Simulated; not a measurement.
# Zn2W2O8, r2SCAN: a self-consistent calculation at fixed positions

Program: an electronic-structure code (development build), plane waves with its own PAW datasets. The cell is strained, with displaced atoms. It was generated, and needn't be a real material.

## Input

Lengths are in Å, energies in eV and positions fractional. Keys for the starting density, mixing and convergence are left out.

```yaml
crystal:
  lattice:
    - [4.85400736, -0.01321975, -0.01608189]
    - [-0.01611348, 5.86384822, -0.01571941]
    - [-0.0731374, -0.01338528, 5.0315829]
  atoms:
    - { symbol: Zn, position: [0.49804965, 0.68685544, 0.25390441] }
    - { symbol: Zn, position: [0.50182175, 0.30953821, 0.74927774] }
    - { symbol: W, position: [0.00501641, 0.17918147, 0.24803326] }
    - { symbol: W, position: [0.99544241, 0.82088007, 0.75157959] }
    - { symbol: O, position: [0.24336304, 0.35573682, 0.38464973] }
    - { symbol: O, position: [0.75981674, 0.35675322, 0.11531604] }
    - { symbol: O, position: [0.76265573, 0.64459583, 0.61013525] }
    - { symbol: O, position: [0.2447282, 0.64385801, 0.88735285] }
    - { symbol: O, position: [0.20116814, 0.89156525, 0.4758901] }
    - { symbol: O, position: [0.79625746, 0.88990282, 0.02577201] }
    - { symbol: O, position: [0.80269925, 0.11049404, 0.52397514] }
    - { symbol: O, position: [0.20315104, 0.10656874, 0.97093111] }
kpoints:
  mp_grid: { grid: [4, 3, 4], shift: [0.0, 0.5, 0.5] }
magnetization:
  spin_polarized: false
scf:
  occupations: { method: fermi_dirac }
  lower_state_search: "off"
hamiltonian:
  pseudopotentials: { kind: paw }
  xc: r2scan
basis:
  ecutwfc: 500
```

## Result

- Free energy: -31996.0112 eV per cell, -2666.3343 eV per atom (its zero depends on the PAW datasets)
- Energy extrapolated to zero smearing: -31996.0112 eV per cell
- Valence electrons: 100
- k-points at the start of the run: 24
- Spin: not polarised

Electrons near each atom are the smooth valence density's integral over a sphere (radii in Å: Zn 1.40, W 1.40, O 0.95). The spheres may overlap, only waves up to 11 Å⁻¹ are summed, and the values aren't ionic charges.

| Atom | Electrons |
|---|---|
| Zn 1 | 10.85 |
| Zn 2 | 10.83 |
| W 3 | 14.79 |
| W 4 | 14.78 |
| O 5 | 5.91 |
| O 6 | 5.86 |
| O 7 | 5.92 |
| O 8 | 5.84 |
| O 9 | 5.90 |
| O 10 | 5.92 |
| O 11 | 5.90 |
| O 12 | 5.91 |

Long-wave Fourier components of the smooth valence density, as its integral over the cell times exp(-iG·r), in electrons:

| h k l | d, Å | Re | Im |
|---|---|---|---|
| 0 1 0 | 5.864 | 5.33 | -0.02 |
| 0 0 1 | 5.031 | -0.14 | -0.10 |
| 1 0 0 | 4.853 | 8.26 | -0.11 |
| 0 1 -1 | 3.829 | 7.42 | -0.49 |
| 0 1 1 | 3.808 | -7.00 | 0.34 |
| 1 -1 0 | 3.749 | 18.6 | -0.17 |
| 1 1 0 | 3.729 | 18.0 | -0.10 |
| 1 0 -1 | 3.525 | 0.51 | -0.16 |
| 1 0 1 | 3.462 | -0.34 | -0.03 |
| 1 -1 -1 | 3.021 | -28.4 | 0.21 |
| 1 1 -1 | 3.021 | 28.1 | 0.26 |
| 1 -1 1 | 2.991 | 28.1 | -0.13 |
| 1 1 1 | 2.971 | -28.3 | 0.02 |
| 0 2 0 | 2.932 | -21.4 | -0.24 |

This state isn't known to be the ground state.
